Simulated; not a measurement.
# NiF, HSE06: a self-consistent calculation at fixed positions

Program: an electronic-structure code (development build), plane waves with its own PAW datasets. The cell is a known structure type with other elements put in, at an estimated volume. It was generated, and needn't be a real material.

## Input

Lengths are in Å, energies in eV and positions fractional. Keys for the starting density, mixing and convergence are left out.

```yaml
crystal:
  lattice:
    - [0.0, 2.08361244, 2.08361244]
    - [2.08361244, 0.0, 2.08361244]
    - [2.08361244, 2.08361244, 0.0]
  atoms:
    - { symbol: Ni, position: [0.0, 0.0, 0.0], spin: 2.0 }
    - { symbol: F, position: [0.25, 0.25, 0.25] }
kpoints:
  mp_grid: { grid: [7, 7, 7], shift: [0, 0, 0] }
magnetization:
  spin_polarized: true
scf:
  occupations: { method: cold, width: 0.1513 }
hamiltonian:
  pseudopotentials: { kind: paw }
  xc: hse06
basis:
  ecutwfc: 420
```

## Result

- Free energy: -6643.1564 eV per cell, -3321.5782 eV per atom (its zero depends on the PAW datasets)
- Energy extrapolated to zero smearing: -6643.1570 eV per cell
- Valence electrons: 25
- k-points at the start of the run: 20
- Spin: collinear
- Total spin moment of the cell: about 1.1 μB

Electrons near each atom are the smooth valence density's integral over a sphere (radii in Å: Ni 1.38, F 0.96). The spheres may overlap, only waves up to 11 Å⁻¹ are summed, and the values aren't ionic charges. The spin moments are the program's own, from other spheres that don't overlap.

| Atom | Electrons | Spin moment, μB |
|---|---|---|
| Ni 1 | 19.06 | 1.02 |
| F 2 | 7.00 | 0.05 |

Long-wave Fourier components of the smooth valence density, as its integral over the cell times exp(-iG·r), in electrons:

| h k l | d, Å | Re | Im |
|---|---|---|---|
| 0 0 1 | 2.406 | 12.1 | -4.71 |
| 0 1 0 | 2.406 | 12.2 | -4.68 |
| 1 0 0 | 2.406 | 12.1 | -4.71 |
| 1 1 1 | 2.406 | 12.1 | 4.71 |
| 0 1 1 | 2.084 | 6.82 | 0.04 |
| 1 0 1 | 2.084 | 6.79 | -0.04 |
| 1 1 0 | 2.084 | 6.79 | 0.04 |
| 0 1 -1 | 1.473 | 10.5 | -0.02 |
| 1 0 -1 | 1.473 | 10.3 | 0.00 |
| 1 1 2 | 1.473 | 10.3 | 0.00 |
| 1 2 1 | 1.473 | 10.5 | -0.02 |
| 1 -1 0 | 1.473 | 10.5 | 0.02 |
| 2 1 1 | 1.473 | 10.3 | 0.00 |
| 0 1 2 | 1.256 | 6.07 | 1.90 |

This state isn't known to be the ground state.
